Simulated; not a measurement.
# Mn2Sb4Dy2, a composed functional: a self-consistent calculation at fixed positions

Program: an electronic-structure code (development build), plane waves with its own PAW datasets. The cell is a known structure type with other elements put in, at an estimated volume. It was generated, and needn't be a real material.

## Input

Lengths are in Å, energies in eV and positions fractional. Keys for the starting density, mixing and convergence are left out.

```yaml
crystal:
  lattice:
    - [0.0, 4.450531, 0.0]
    - [4.450531, 0.0, 0.0]
    - [2.225266, 2.225266, -11.956504]
  atoms:
    - { symbol: Mn, position: [0.75, 0.25, 0.5] }
    - { symbol: Mn, position: [0.25, 0.75, 0.5] }
    - { symbol: Sb, position: [0.5, 0.0, 0.0] }
    - { symbol: Sb, position: [0.0, 0.5, 0.0] }
    - { symbol: Sb, position: [0.3179, 0.3179, 0.3642] }
    - { symbol: Sb, position: [0.6821, 0.6821, 0.6358] }
    - { symbol: Dy, position: [0.1123, 0.1123, 0.7754] }
    - { symbol: Dy, position: [0.8877, 0.8877, 0.2246] }
kpoints:
  mp_grid: { grid: [4, 4, 2], shift: [0.5, 0.5, 0.0] }
magnetization:
  spin_polarized: false
scf:
  occupations: { method: fermi_dirac }
  lower_state_search: "off"
hamiltonian:
  pseudopotentials: { kind: paw }
  xc:
    exchange: { pbe: { weight: 1.0, kappa: 1.08, mu: 0.2226 } }
    correlation: pbe
basis:
  ecutwfc: 420
```

## Result

- Free energy: -54995.4519 eV per cell, -6874.4315 eV per atom (its zero depends on the PAW datasets)
- Energy extrapolated to zero smearing: -54994.4640 eV per cell
- Valence electrons: 130
- k-points at the start of the run: 12
- Spin: not polarised

Electrons near each atom are the smooth valence density's integral over a sphere (radii in Å: Mn 1.40, Sb 1.40, Dy 1.40). The spheres may overlap, only waves up to 11 Å⁻¹ are summed, and the values aren't ionic charges.

| Atom | Electrons |
|---|---|
| Mn 1 | 14.15 |
| Mn 2 | 14.15 |
| Sb 3 | 13.03 |
| Sb 4 | 13.03 |
| Sb 5 | 13.15 |
| Sb 6 | 13.15 |
| Dy 7 | 17.73 |
| Dy 8 | 17.73 |

Long-wave Fourier components of the smooth valence density, as its integral over the cell times exp(-iG·r), in electrons:

| h k l | d, Å | Re | Im |
|---|---|---|---|
| 0 0 1 | 11.957 | -13.2 | 0.00 |
| 0 0 2 | 5.978 | 16.5 | 0.00 |
| 0 1 1 | 4.375 | 14.2 | 0.00 |
| 1 0 1 | 4.375 | 14.2 | 0.00 |
| 0 1 0 | 4.375 | 14.2 | 0.00 |
| 1 0 0 | 4.375 | 14.2 | 0.00 |
| 0 0 3 | 3.986 | 1.87 | 0.00 |
| 0 1 2 | 3.886 | 5.16 | 0.00 |
| 1 0 2 | 3.886 | 5.16 | 0.00 |
| 0 1 -1 | 3.886 | 5.16 | 0.00 |
| 1 0 -1 | 3.886 | 5.16 | 0.00 |
| 0 1 3 | 3.258 | -40.7 | 0.00 |
| 0 1 -2 | 3.258 | -40.7 | 0.00 |
| 1 0 3 | 3.258 | -40.7 | 0.00 |

This state isn't known to be the ground state.
